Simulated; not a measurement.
# S8Mo7ReSb4, a composed functional: a self-consistent calculation at fixed positions

Program: an electronic-structure code (development build), plane waves with its own PAW datasets. The cell is a crystal's, with a point defect. It was generated, and needn't be a real material.

## Input

Lengths are in Å, energies in eV and positions fractional. Keys for the starting density, mixing and convergence are left out.

```yaml
crystal:
  lattice:
    - [6.473268, 3.135543, -0.022416]
    - [-0.055607, 6.384826, 0.036772]
    - [-2.544401, 0.07386, 9.052827]
  atoms:
    - { symbol: S, position: [0.275298, 0.490065, 0.987423] }
    - { symbol: S, position: [0.26794, 0.983094, 0.98813] }
    - { symbol: S, position: [0.72978, 0.000665, 0.019529] }
    - { symbol: S, position: [0.7337, 0.505997, 0.01425] }
    - { symbol: Mo, position: [0.651238, 0.310078, 0.474738] }
    - { symbol: Mo, position: [0.668457, 0.801985, 0.478345] }
    - { symbol: Re, position: [0.333783, 0.193585, 0.525892] }
    - { symbol: Mo, position: [0.345201, 0.704376, 0.524108] }
    - { symbol: Sb, position: [0.985374, 0.121242, 0.329595] }
    - { symbol: Sb, position: [0.99477, 0.631282, 0.337897] }
    - { symbol: Sb, position: [0.017207, 0.366963, 0.662735] }
    - { symbol: Sb, position: [0.002601, 0.875438, 0.658481] }
    - { symbol: S, position: [0.523019, 0.362857, 0.697788] }
    - { symbol: S, position: [0.522591, 0.87244, 0.690087] }
    - { symbol: S, position: [0.476317, 0.139645, 0.307922] }
    - { symbol: S, position: [0.477317, 0.643442, 0.29945] }
    - { symbol: Mo, position: [0.881276, 0.187543, 0.874219] }
    - { symbol: Mo, position: [0.897159, 0.674708, 0.887067] }
    - { symbol: Mo, position: [0.100258, 0.320046, 0.114641] }
    - { symbol: Mo, position: [0.107559, 0.823253, 0.11314] }
kpoints:
  mp_grid: { grid: [3, 3, 2], shift: [0.0, 0.0, 0.0] }
magnetization:
  spin_polarized: false
scf:
  occupations: { method: tetrahedron }
  lower_state_search: "off"
hamiltonian:
  pseudopotentials: { kind: paw }
  xc: { exchange: r2scan, correlation: pbesol }
basis:
  ecutwfc: 500
```

## Result

- Free energy: -79029.8517 eV per cell, -3951.4926 eV per atom (its zero depends on the PAW datasets)
- Valence electrons: 221
- k-points at the start of the run: 10
- Spin: not polarised

Electrons near each atom are the smooth valence density's integral over a sphere (radii in Å: S 1.32, Mo 1.40, Re 1.40, Sb 1.40). The spheres may overlap, only waves up to 11 Å⁻¹ are summed, and the values aren't ionic charges.

| Atom | Electrons |
|---|---|
| S 1 | 5.49 |
| S 2 | 5.52 |
| S 3 | 5.48 |
| S 4 | 5.58 |
| Mo 5 | 12.85 |
| Mo 6 | 12.87 |
| Re 7 | 13.86 |
| Mo 8 | 12.85 |
| Sb 9 | 13.22 |
| Sb 10 | 13.23 |
| Sb 11 | 13.23 |
| Sb 12 | 13.25 |
| S 13 | 5.64 |
| S 14 | 5.77 |
| S 15 | 5.65 |
| S 16 | 5.62 |
| Mo 17 | 12.76 |
| Mo 18 | 12.81 |
| Mo 19 | 12.82 |
| Mo 20 | 12.88 |

Long-wave Fourier components of the smooth valence density, as its integral over the cell times exp(-iG·r), in electrons:

| h k l | d, Å | Re | Im |
|---|---|---|---|
| 0 0 1 | 9.036 | -28.0 | 0.17 |
| 1 0 0 | 6.247 | 40.9 | -0.03 |
| 1 0 -1 | 5.968 | 42.1 | 1.59 |
| 0 1 0 | 5.716 | 1.18 | -0.46 |
| 1 1 0 | 5.654 | -0.33 | 0.26 |
| 0 1 1 | 5.160 | -0.07 | -0.17 |
| 1 1 -1 | 5.062 | 1.26 | 0.77 |
| 1 0 1 | 4.580 | 16.7 | 0.39 |
| 1 1 1 | 4.563 | 1.78 | -2.07 |
| 0 1 -1 | 4.558 | -3.49 | 0.70 |
| 0 0 2 | 4.518 | 27.9 | -1.98 |
| 1 0 -2 | 4.263 | 5.47 | -0.79 |
| 0 1 2 | 3.807 | -1.16 | 0.48 |
| 1 1 -2 | 3.746 | -1.07 | -1.07 |

This state isn't known to be the ground state.
